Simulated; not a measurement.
# Ca2Si4PdRh3, PBE: a self-consistent calculation at fixed positions

Program: an electronic-structure code (development build), plane waves with its own PAW datasets. The cell is a crystal's, with a point defect. It was generated, and needn't be a real material.

## Input

Lengths are in Å, energies in eV and positions fractional. Keys for the starting density, mixing and convergence are left out.

```yaml
crystal:
  lattice:
    - [0.199102, 5.05279, 3.381217]
    - [-0.023303, -4.979205, 3.264632]
    - [5.714983, 0.09085, -3.163071]
  atoms:
    - { symbol: Ca, position: [0.94359, 0.971932, 0.969536] }
    - { symbol: Ca, position: [0.781604, 0.257385, 0.519792] }
    - { symbol: Si, position: [0.342337, 0.659169, 0.011463] }
    - { symbol: Si, position: [0.622523, 0.314699, 0.011054] }
    - { symbol: Si, position: [0.440277, 0.590921, 0.491528] }
    - { symbol: Si, position: [0.033849, 0.873401, 0.461213] }
    - { symbol: Pd, position: [0.339455, 0.305837, 0.755244] }
    - { symbol: Rh, position: [0.586019, 0.590369, 0.229208] }
    - { symbol: Rh, position: [0.406378, 0.888192, 0.729026] }
    - { symbol: Rh, position: [0.162294, 0.613016, 0.265125] }
kpoints:
  mp_grid: { grid: [4, 4, 3], shift: [0.5, 0.0, 0.0] }
magnetization:
  spin_polarized: false
scf:
  occupations: { method: gaussian, width: 0.2977 }
  lower_state_search: "off"
hamiltonian:
  pseudopotentials: { kind: paw }
  xc: pbe
basis:
  ecutwfc: 420
```

## Result

- Free energy: -32360.8664 eV per cell, -3236.0866 eV per atom (its zero depends on the PAW datasets)
- Energy extrapolated to zero smearing: -32360.7485 eV per cell
- Valence electrons: 105
- k-points at the start of the run: 24
- Spin: not polarised

Electrons near each atom are the smooth valence density's integral over a sphere (radii in Å: Ca 1.40, Si 1.40, Pd 1.40, Rh 1.40). The spheres may overlap, only waves up to 11 Å⁻¹ are summed, and the values aren't ionic charges.

| Atom | Electrons |
|---|---|
| Ca 1 | 8.35 |
| Ca 2 | 8.33 |
| Si 3 | 4.29 |
| Si 4 | 4.75 |
| Si 5 | 4.76 |
| Si 6 | 3.77 |
| Pd 7 | 17.82 |
| Rh 8 | 17.30 |
| Rh 9 | 16.70 |
| Rh 10 | 16.88 |

Long-wave Fourier components of the smooth valence density, as its integral over the cell times exp(-iG·r), in electrons:

| h k l | d, Å | Re | Im |
|---|---|---|---|
| 0 0 1 | 5.793 | -0.92 | 2.35 |
| 1 0 0 | 5.175 | -19.4 | -17.5 |
| 1 -1 0 | 5.011 | 2.25 | 5.64 |
| 0 1 0 | 4.994 | -12.7 | 8.60 |
| 0 1 -1 | 4.916 | -19.5 | -25.4 |
| 1 0 -1 | 4.903 | -12.9 | 12.8 |
| 1 -1 1 | 3.874 | 19.4 | 0.00 |
| 1 -1 -1 | 3.711 | 9.45 | -0.93 |
| 1 1 -1 | 3.319 | -1.92 | 20.6 |
| 1 0 1 | 3.284 | 13.4 | -12.2 |
| 0 1 1 | 3.188 | 21.6 | 27.3 |
| 0 1 -2 | 3.127 | 16.3 | -12.9 |
| 1 0 -2 | 3.079 | 20.1 | 18.3 |
| 2 -1 0 | 2.959 | -5.58 | 8.17 |

This state isn't known to be the ground state.
